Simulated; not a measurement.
# La6Ge6Hg4, r2SCAN: a self-consistent calculation at fixed positions

Program: an electronic-structure code (development build), plane waves with its own PAW datasets. The cell is a known structure type with other elements put in, at an estimated volume. It was generated, and needn't be a real material.

## Input

Lengths are in Å, energies in eV and positions fractional. Keys for the starting density, mixing and convergence are left out.

```yaml
crystal:
  lattice:
    - [0.0, 4.221883, 0.0]
    - [9.086276, -2.110942, 0.0]
    - [1.479967, 0.0, -10.530506]
  atoms:
    - { symbol: La, position: [0.67767, 0.35534, 0.85319] }
    - { symbol: La, position: [0.32233, 0.64466, 0.14681] }
    - { symbol: Ge, position: [0.09302, 0.18604, 0.71962] }
    - { symbol: Ge, position: [0.90698, 0.81396, 0.28038] }
    - { symbol: La, position: [0.46924, 0.93848, 0.83066] }
    - { symbol: La, position: [0.53076, 0.06152, 0.16934] }
    - { symbol: La, position: [0.38766, 0.77532, 0.48887] }
    - { symbol: La, position: [0.61234, 0.22468, 0.51113] }
    - { symbol: Ge, position: [0.97675, 0.9535, 0.6162] }
    - { symbol: Ge, position: [0.02325, 0.0465, 0.3838] }
    - { symbol: Hg, position: [0.29964, 0.59928, 0.86967] }
    - { symbol: Hg, position: [0.70036, 0.40072, 0.13033] }
    - { symbol: Ge, position: [0.0678, 0.1356, 0.95592] }
    - { symbol: Ge, position: [0.9322, 0.8644, 0.04408] }
    - { symbol: Hg, position: [0.77526, 0.55052, 0.60869] }
    - { symbol: Hg, position: [0.22474, 0.44948, 0.39131] }
kpoints:
  mp_grid: { grid: [5, 2, 2], shift: [0.0, 0.5, 0.0] }
magnetization:
  spin_polarized: false
scf:
  occupations: { method: fermi_dirac }
  lower_state_search: "off"
hamiltonian:
  pseudopotentials: { kind: paw }
  xc: r2scan
basis:
  ecutwfc: 500
```

## Result

- Free energy: -118726.2146 eV per cell, -7420.3884 eV per atom (its zero depends on the PAW datasets)
- Energy extrapolated to zero smearing: -118726.0608 eV per cell
- Valence electrons: 230
- k-points at the start of the run: 10
- Spin: not polarised

Electrons near each atom are the smooth valence density's integral over a sphere (radii in Å: La 1.40, Ge 1.40, Hg 1.40). The spheres may overlap, only waves up to 11 Å⁻¹ are summed, and the values aren't ionic charges.

| Atom | Electrons |
|---|---|
| La 1 | 8.34 |
| La 2 | 8.34 |
| Ge 3 | 13.22 |
| Ge 4 | 13.22 |
| La 5 | 8.32 |
| La 6 | 8.32 |
| La 7 | 8.27 |
| La 8 | 8.27 |
| Ge 9 | 13.16 |
| Ge 10 | 13.16 |
| Hg 11 | 18.71 |
| Hg 12 | 18.71 |
| Ge 13 | 13.24 |
| Ge 14 | 13.24 |
| Hg 15 | 18.68 |
| Hg 16 | 18.68 |

Long-wave Fourier components of the smooth valence density, as its integral over the cell times exp(-iG·r), in electrons:

| h k l | d, Å | Re | Im |
|---|---|---|---|
| 0 0 1 | 10.530 | -0.97 | 0.00 |
| 0 1 0 | 8.998 | -3.82 | 0.00 |
| 0 1 1 | 7.366 | 8.98 | 0.00 |
| 0 1 -1 | 6.414 | -6.27 | 0.00 |
| 0 0 2 | 5.265 | 8.34 | 0.00 |
| 0 1 2 | 4.848 | 3.64 | 0.00 |
| 0 2 0 | 4.499 | 29.6 | 0.00 |
| 0 2 1 | 4.362 | 17.8 | 0.00 |
| 0 1 -2 | 4.292 | -2.51 | 0.00 |
| 1 0 0 | 4.110 | 30.4 | 0.00 |
| 1 -1 0 | 4.110 | 30.4 | 0.00 |
| 0 2 -1 | 3.944 | -42.5 | 0.00 |
| 1 0 1 | 3.871 | -2.54 | 0.00 |
| 1 -1 -1 | 3.871 | -2.53 | 0.00 |

This state isn't known to be the ground state.
